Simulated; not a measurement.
# Cu2Mo2N4, PBE: a self-consistent calculation at fixed positions

Program: an electronic-structure code (development build), plane waves with its own PAW datasets. The cell is a known structure type with other elements put in, at an estimated volume. It was generated, and needn't be a real material.

## Input

Lengths are in Å, energies in eV and positions fractional. Keys for the starting density, mixing and convergence are left out.

```yaml
crystal:
  lattice:
    - [2.840971, 0.0, 0.0]
    - [-1.420481, 2.460358, 0.0]
    - [0.0, 0.0, 10.297157]
  atoms:
    - { symbol: Cu, position: [0.0, 0.0, 0.0] }
    - { symbol: Cu, position: [0.0, 0.0, 0.5] }
    - { symbol: Mo, position: [0.33333, 0.66667, 0.75] }
    - { symbol: Mo, position: [0.66666, 0.33333, 0.25] }
    - { symbol: "N", position: [0.33333, 0.66667, 0.1384] }
    - { symbol: "N", position: [0.66666, 0.33333, 0.6384] }
    - { symbol: "N", position: [0.33333, 0.66667, 0.3616] }
    - { symbol: "N", position: [0.66667, 0.33334, 0.8616] }
kpoints:
  mp_grid: { grid: [7, 7, 2], shift: [0.0, 0.0, 0.0] }
magnetization:
  spin_polarized: false
scf:
  occupations: { method: fermi_dirac }
  lower_state_search: "off"
hamiltonian:
  pseudopotentials: { kind: paw }
  xc: pbe
basis:
  ecutwfc: 420
```

## Result

- Free energy: -24696.5174 eV per cell, -3087.0647 eV per atom (its zero depends on the PAW datasets)
- Energy extrapolated to zero smearing: -24696.4155 eV per cell
- Valence electrons: 86
- k-points at the start of the run: 16
- Spin: not polarised

Electrons near each atom are the smooth valence density's integral over a sphere (radii in Å: Cu 1.40, Mo 1.40, N 1.02). The spheres may overlap, only waves up to 11 Å⁻¹ are summed, and the values aren't ionic charges.

| Atom | Electrons |
|---|---|
| Cu 1 | 18.78 |
| Cu 2 | 18.78 |
| Mo 3 | 13.92 |
| Mo 4 | 13.92 |
| N 5 | 5.18 |
| N 6 | 5.18 |
| N 7 | 5.18 |
| N 8 | 5.18 |

Long-wave Fourier components of the smooth valence density, as its integral over the cell times exp(-iG·r), in electrons:

| h k l | d, Å | Re | Im |
|---|---|---|---|
| 0 0 2 | 5.149 | 9.03 | 0.00 |
| 0 0 4 | 2.574 | 28.7 | 0.00 |
| 1 0 0 | 2.460 | 14.6 | 0.00 |
| 0 1 0 | 2.460 | 14.6 | 0.00 |
| 1 -1 0 | 2.460 | 14.6 | 0.00 |
| 1 0 1 | 2.393 | 2.88 | 0.00 |
| 1 0 -1 | 2.393 | -2.88 | 0.00 |
| 0 1 1 | 2.393 | -2.88 | 0.00 |
| 0 1 -1 | 2.393 | 2.88 | 0.00 |
| 1 -1 1 | 2.393 | -2.88 | 0.00 |
| 1 -1 -1 | 2.393 | 2.88 | 0.00 |
| 0 1 2 | 2.220 | 30.7 | 0.00 |
| 0 1 -2 | 2.220 | 30.7 | 0.00 |
| 1 0 2 | 2.220 | 30.7 | 0.00 |

This state isn't known to be the ground state.
